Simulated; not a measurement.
# Si2Co2Tb, r2SCAN: a self-consistent calculation at fixed positions

Program: an electronic-structure code (development build), plane waves with its own PAW datasets. The cell matches entry 1521866 of the Crystallography Open Database, at 0.987 times its volume per atom.

## Input

Lengths are in Å, energies in eV and positions fractional. Keys for the starting density, mixing and convergence are left out.

```yaml
crystal:
  lattice:
    - [-1.93968861, 1.93968861, 4.86216606]
    - [1.93968861, -1.93968861, 4.86216606]
    - [1.93968861, 1.93968861, -4.86216606]
  atoms:
    - { symbol: Si, position: [0.38, 0.38, 0.0] }
    - { symbol: Si, position: [0.62, 0.62, 0.0] }
    - { symbol: Co, position: [0.75, 0.25, 0.5], spin: 3.0 }
    - { symbol: Co, position: [0.25, 0.75, 0.5], spin: 3.0 }
    - { symbol: Tb, position: [0.0, 0.0, 0.0], spin: -6.0 }
  symmetry: { detect: false, time_reversal: true }
kpoints:
  mp_grid: { grid: [5, 5, 7], shift: [0.5, 0.5, 0.0] }
magnetization:
  spin_polarized: true
scf:
  occupations: { method: fermi_dirac }
  lower_state_search: "off"
hamiltonian:
  pseudopotentials: { kind: paw }
  xc: r2scan
basis:
  ecutwfc: 500
```

## Result

- Free energy: -21501.7677 eV per cell, -4300.3535 eV per atom (its zero depends on the PAW datasets)
- Energy extrapolated to zero smearing: -21501.7166 eV per cell
- Valence electrons: 61
- k-points at the start of the run: 88
- Spin: collinear
- Total spin moment of the cell: about -6.2 μB

Electrons near each atom are the smooth valence density's integral over a sphere (radii in Å: Si 1.40, Co 1.39, Tb 1.40). The spheres may overlap, only waves up to 11 Å⁻¹ are summed, and the values aren't ionic charges. The spin moments are the program's own, from other spheres that don't overlap.

| Atom | Electrons | Spin moment, μB |
|---|---|---|
| Si 1 | 3.87 | 0.01 |
| Si 2 | 3.87 | 0.01 |
| Co 3 | 17.08 | -0.04 |
| Co 4 | 17.08 | -0.04 |
| Tb 5 | 16.81 | -6.06 |

Long-wave Fourier components of the smooth valence density, as its integral over the cell times exp(-iG·r), in electrons:

| h k l | d, Å | Re | Im |
|---|---|---|---|
| 1 1 -1 | 4.862 | -14.6 | 0.00 |
| 1 0 -1 | 3.603 | 10.6 | 0.00 |
| 0 1 0 | 3.603 | 10.6 | 0.00 |
| 0 1 -1 | 3.603 | 10.6 | 0.00 |
| 1 0 0 | 3.603 | 10.6 | 0.00 |
| 0 0 1 | 2.743 | -11.8 | 0.00 |
| 1 -1 0 | 2.743 | -11.8 | 0.00 |
| 1 2 -2 | 2.487 | 10.4 | 0.00 |
| 1 2 -1 | 2.487 | 10.4 | 0.00 |
| 2 1 -2 | 2.487 | 10.4 | 0.00 |
| 2 1 -1 | 2.487 | 10.4 | 0.00 |
| 2 2 -2 | 2.431 | 30.7 | 0.00 |
| 2 0 -1 | 2.389 | 31.3 | 0.00 |
| 0 2 -1 | 2.389 | 31.3 | 0.00 |

This state isn't known to be the ground state. An open f shell has many self-consistent states, and a run often ends in a higher one.
